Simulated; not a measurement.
# Au3Fe3Br6, PBE: a self-consistent calculation at fixed positions

Program: an electronic-structure code (development build), plane waves with its own PAW datasets. The cell is a known structure type with other elements put in, then strained and with its atoms displaced. It was generated, and needn't be a real material.

## Input

Lengths are in Å, energies in eV and positions fractional. Keys for the starting density, mixing and convergence are left out.

```yaml
crystal:
  lattice:
    - [3.76757, 6.618758, -0.232713]
    - [-3.786605, 6.629748, -0.149051]
    - [-0.062637, -0.165019, 5.716179]
  atoms:
    - { symbol: Au, position: [0.010416, 0.994529, 0.945447] }
    - { symbol: Fe, position: [0.503152, 0.490981, 0.515187] }
    - { symbol: Fe, position: [0.013043, 0.519321, 0.505972] }
    - { symbol: Fe, position: [0.533596, 0.963924, 0.471254] }
    - { symbol: Br, position: [0.179207, 0.65678, 0.757578] }
    - { symbol: Br, position: [0.19244, 0.150086, 0.735439] }
    - { symbol: Br, position: [0.702748, 0.124475, 0.765295] }
    - { symbol: Br, position: [0.829187, 0.31465, 0.256994] }
    - { symbol: Br, position: [0.320245, 0.818547, 0.262404] }
    - { symbol: Br, position: [0.843159, 0.802648, 0.207412] }
    - { symbol: Au, position: [0.322704, 0.340771, 0.224134] }
    - { symbol: Au, position: [0.652399, 0.674787, 0.757453] }
kpoints:
  mp_grid: { grid: [3, 3, 3], shift: [0.0, 0.5, 0.0] }
magnetization:
  spin_polarized: false
scf:
  occupations: { method: fermi_dirac }
  lower_state_search: "off"
hamiltonian:
  pseudopotentials: { kind: paw }
  xc: pbe
basis:
  ecutwfc: 420
```

## Result

- Free energy: -69583.1695 eV per cell, -5798.5975 eV per atom (its zero depends on the PAW datasets)
- Energy extrapolated to zero smearing: -69582.8747 eV per cell
- Valence electrons: 147
- k-points at the start of the run: 14
- Spin: not polarised

Electrons near each atom are the smooth valence density's integral over a sphere (radii in Å: Au 1.40, Fe 1.40, Br 1.40). The spheres may overlap, only waves up to 11 Å⁻¹ are summed, and the values aren't ionic charges.

| Atom | Electrons |
|---|---|
| Au 1 | 18.09 |
| Fe 2 | 15.25 |
| Fe 3 | 15.24 |
| Fe 4 | 15.21 |
| Br 5 | 6.19 |
| Br 6 | 6.04 |
| Br 7 | 6.32 |
| Br 8 | 6.01 |
| Br 9 | 6.07 |
| Br 10 | 6.04 |
| Au 11 | 17.68 |
| Au 12 | 17.73 |

Long-wave Fourier components of the smooth valence density, as its integral over the cell times exp(-iG·r), in electrons:

| h k l | d, Å | Re | Im |
|---|---|---|---|
| 1 1 0 | 6.616 | -7.94 | 3.06 |
| 0 1 0 | 6.570 | -8.65 | 7.08 |
| 1 0 0 | 6.549 | -8.49 | -0.70 |
| 0 0 1 | 5.708 | -22.9 | 5.10 |
| 1 1 -1 | 4.451 | 6.73 | -7.38 |
| 1 0 -1 | 4.408 | 42.9 | -6.71 |
| 0 1 -1 | 4.329 | 44.3 | -7.49 |
| 0 1 1 | 4.289 | 8.12 | 0.29 |
| 1 0 1 | 4.205 | 8.65 | 1.34 |
| 1 1 1 | 4.204 | 42.3 | 7.85 |
| 1 2 0 | 3.815 | 20.8 | -9.26 |
| 2 1 0 | 3.802 | 21.3 | 3.22 |
| 1 -1 0 | 3.776 | 22.1 | 6.87 |
| 2 2 0 | 3.308 | 27.5 | -6.05 |

This state isn't known to be the ground state.
